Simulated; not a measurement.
# TaSe2Tb, r2SCAN: a self-consistent calculation at fixed positions

Program: an electronic-structure code (development build), plane waves with its own PAW datasets. The cell is a known structure type with other elements put in, at an estimated volume. It was generated, and needn't be a real material.

## Input

Lengths are in Å, energies in eV and positions fractional. Keys for the starting density, mixing and convergence are left out.

```yaml
crystal:
  lattice:
    - [3.36328423, 0.0, 0.0]
    - [-1.68164212, 2.91269147, 0.0]
    - [0.0, 0.0, 9.14148366]
  atoms:
    - { symbol: Ta, position: [0.3333, 0.6667, 0.5] }
    - { symbol: Se, position: [0.0, 0.0, 0.31] }
    - { symbol: Se, position: [0.0, 0.0, 0.69] }
    - { symbol: Tb, position: [0.0, 0.0, 0.0] }
kpoints:
  mp_grid: { grid: [6, 6, 2], shift: [0.0, 0.0, 0.0] }
magnetization:
  spin_polarized: false
scf:
  occupations: { method: fermi_dirac, width: 0.0191 }
  lower_state_search: standard
hamiltonian:
  pseudopotentials: { kind: paw }
  xc: r2scan
basis:
  ecutwfc: 500
```

## Result

- Free energy: -30854.9356 eV per cell, -7713.7339 eV per atom (its zero depends on the PAW datasets)
- Energy extrapolated to zero smearing: -30854.9322 eV per cell
- Valence electrons: 64
- k-points at the start of the run: 26
- Spin: not polarised

Electrons near each atom are the smooth valence density's integral over a sphere (radii in Å: Ta 1.40, Se 1.40, Tb 1.40). The spheres may overlap, only waves up to 11 Å⁻¹ are summed, and the values aren't ionic charges.

| Atom | Electrons |
|---|---|
| Ta 1 | 11.28 |
| Se 2 | 15.32 |
| Se 3 | 15.32 |
| Tb 4 | 16.90 |

Long-wave Fourier components of the smooth valence density, as its integral over the cell times exp(-iG·r), in electrons:

| h k l | d, Å | Re | Im |
|---|---|---|---|
| 0 0 1 | 9.142 | -5.45 | 0.00 |
| 0 0 2 | 4.571 | 4.81 | 0.00 |
| 0 0 3 | 3.047 | 25.3 | 0.00 |
| 0 1 0 | 2.913 | 29.5 | 5.44 |
| 1 0 0 | 2.913 | 29.5 | -5.44 |
| 1 -1 0 | 2.913 | 29.6 | 5.44 |
| 0 1 1 | 2.775 | 6.23 | -5.11 |
| 0 1 -1 | 2.775 | 6.23 | -5.11 |
| 1 0 1 | 2.775 | 6.23 | 5.11 |
| 1 0 -1 | 2.775 | 6.23 | 5.11 |
| 1 -1 1 | 2.775 | 6.25 | -5.10 |
| 1 -1 -1 | 2.775 | 6.25 | -5.10 |
| 0 1 2 | 2.456 | -6.56 | 4.25 |
| 0 1 -2 | 2.456 | -6.56 | 4.25 |

This state isn't known to be the ground state.
